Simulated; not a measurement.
# AlP, PBE: a self-consistent calculation at fixed positions

Program: an electronic-structure code (development build), plane waves with its own PAW datasets. The cell is a known structure type with other elements put in, then strained and with its atoms displaced. It was generated, and needn't be a real material.

## Input

Lengths are in Å, energies in eV and positions fractional. Keys for the starting density, mixing and convergence are left out.

```yaml
crystal:
  lattice:
    - [0.02752, 2.555134, 2.53366]
    - [2.451153, 0.071976, 2.489204]
    - [2.469376, 2.528901, 0.053753]
  atoms:
    - { symbol: Al, position: [0.017012, 0.002251, 0.00733] }
    - { symbol: P, position: [0.492255, 0.482185, 0.516362] }
kpoints:
  mp_grid: { grid: [6, 6, 6], shift: [0.5, 0.5, 0.0] }
magnetization:
  spin_polarized: false
scf:
  occupations: { method: fermi_dirac }
  lower_state_search: "off"
hamiltonian:
  pseudopotentials: { kind: paw }
  xc: pbe
basis:
  ecutwfc: 420
```

## Result

- Free energy: -1293.7825 eV per cell, -646.8913 eV per atom (its zero depends on the PAW datasets)
- Energy extrapolated to zero smearing: -1293.7734 eV per cell
- Valence electrons: 8
- k-points at the start of the run: 108
- Spin: not polarised

Electrons near each atom are the smooth valence density's integral over a sphere (radii in Å: Al 1.40, P 1.39). The spheres may overlap, only waves up to 11 Å⁻¹ are summed, and the values aren't ionic charges.

| Atom | Electrons |
|---|---|
| Al 1 | 2.33 |
| P 2 | 4.85 |

Long-wave Fourier components of the smooth valence density, as its integral over the cell times exp(-iG·r), in electrons:

| h k l | d, Å | Re | Im |
|---|---|---|---|
| 1 1 1 | 2.920 | -1.33 | -0.21 |
| 1 0 0 | 2.877 | -1.30 | -0.15 |
| 0 0 1 | 2.838 | -1.26 | 0.16 |
| 0 1 0 | 2.811 | -1.23 | -0.20 |
| 1 0 1 | 2.504 | 1.24 | -0.09 |
| 1 1 0 | 2.483 | 1.15 | 0.14 |
| 0 1 1 | 2.446 | 1.08 | 0.00 |
| 2 1 1 | 1.799 | -0.12 | 0.04 |
| 1 1 2 | 1.766 | -0.16 | 0.03 |
| 1 2 1 | 1.745 | -0.20 | 0.02 |
| 1 0 -1 | 1.740 | -0.21 | 0.00 |
| 1 -1 0 | 1.734 | -0.19 | 0.02 |
| 0 1 -1 | 1.730 | -0.18 | -0.01 |
| 2 1 2 | 1.531 | 0.07 | 0.01 |

This state isn't known to be the ground state.
